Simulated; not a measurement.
# LuF6, a composed functional: a self-consistent calculation at fixed positions

Program: an electronic-structure code (development build), plane waves with its own PAW datasets. The system is an isolated atom, molecule or cluster in a periodic box.

## Input

Lengths are in Å, energies in eV and positions fractional. Keys for the starting density, mixing and convergence are left out.

```yaml
crystal:
  lattice:
    - [12.671108, 0.0, 0.0]
    - [0.0, 11.931718, 0.0]
    - [0.0, 0.0, 11.923483]
  atoms:
    - { symbol: Lu, position: [0.505642682, 0.498393423, 0.500179315], spin: 1.0 }
    - { symbol: F, position: [0.49240865, 0.353359337, 0.612206994] }
    - { symbol: F, position: [0.420105372, 0.400123553, 0.358414605] }
    - { symbol: F, position: [0.519924979, 0.646640663, 0.3792617] }
    - { symbol: F, position: [0.585764176, 0.597332784, 0.641585395] }
    - { symbol: F, position: [0.661647042, 0.422952287, 0.443518675] }
    - { symbol: F, position: [0.338352958, 0.566884575, 0.555669163] }
kpoints:
  mp_grid: { grid: [1, 1, 1], shift: [0.0, 0.0, 0.0] }
magnetization:
  spin_polarized: true
scf:
  occupations: { method: fermi_dirac, width: 0.0136 }
hamiltonian:
  pseudopotentials: { kind: paw }
  xc: { exchange: { rpw86: 0.34, slater: 0.66 }, correlation: pbe }
basis:
  ecutwfc: 420
```

## Result

- Free energy: -19305.3940 eV per cell, -2757.9134 eV per atom (its zero depends on the PAW datasets)
- Energy extrapolated to zero smearing: -19305.3860 eV per cell
- Valence electrons: 67
- k-points at the start of the run: 1
- Spin: collinear
- Total spin moment of the cell: about 3.0 μB

Electrons near each atom are the smooth valence density's integral over a sphere (radii in Å: Lu 1.40, F 0.96). The spheres may overlap, only waves up to 11 Å⁻¹ are summed, and the values aren't ionic charges. The spin moments are the program's own, from other spheres that don't overlap.

| Atom | Electrons | Spin moment, μB |
|---|---|---|
| Lu 1 | 22.72 | 0.00 |
| F 2 | 6.48 | 0.43 |
| F 3 | 6.43 | 0.51 |
| F 4 | 6.45 | 0.48 |
| F 5 | 6.44 | 0.48 |
| F 6 | 6.45 | 0.48 |
| F 7 | 6.42 | 0.53 |

Long-wave Fourier components of the smooth valence density, as its integral over the cell times exp(-iG·r), in electrons:

| h k l | d, Å | Re | Im |
|---|---|---|---|
| 1 0 0 | 12.671 | -57.1 | 1.61 |
| 0 1 0 | 11.932 | -55.9 | -0.74 |
| 0 0 1 | 11.924 | -55.9 | -0.28 |
| 1 1 0 | 8.687 | 47.6 | -0.56 |
| 1 -1 0 | 8.687 | 47.3 | -1.83 |
| 1 0 1 | 8.684 | 47.0 | -1.00 |
| 1 0 -1 | 8.684 | 47.9 | -1.65 |
| 0 1 1 | 8.434 | 46.7 | 0.91 |
| 0 1 -1 | 8.434 | 48.6 | 0.82 |
| 1 1 1 | 7.021 | -42.6 | 0.23 |
| 1 1 -1 | 7.021 | -41.4 | 0.28 |
| 1 -1 1 | 7.021 | -37.8 | 1.50 |
| 1 -1 -1 | 7.021 | -39.8 | 1.97 |
| 2 0 0 | 6.336 | 35.9 | -2.85 |

This state isn't known to be the ground state.
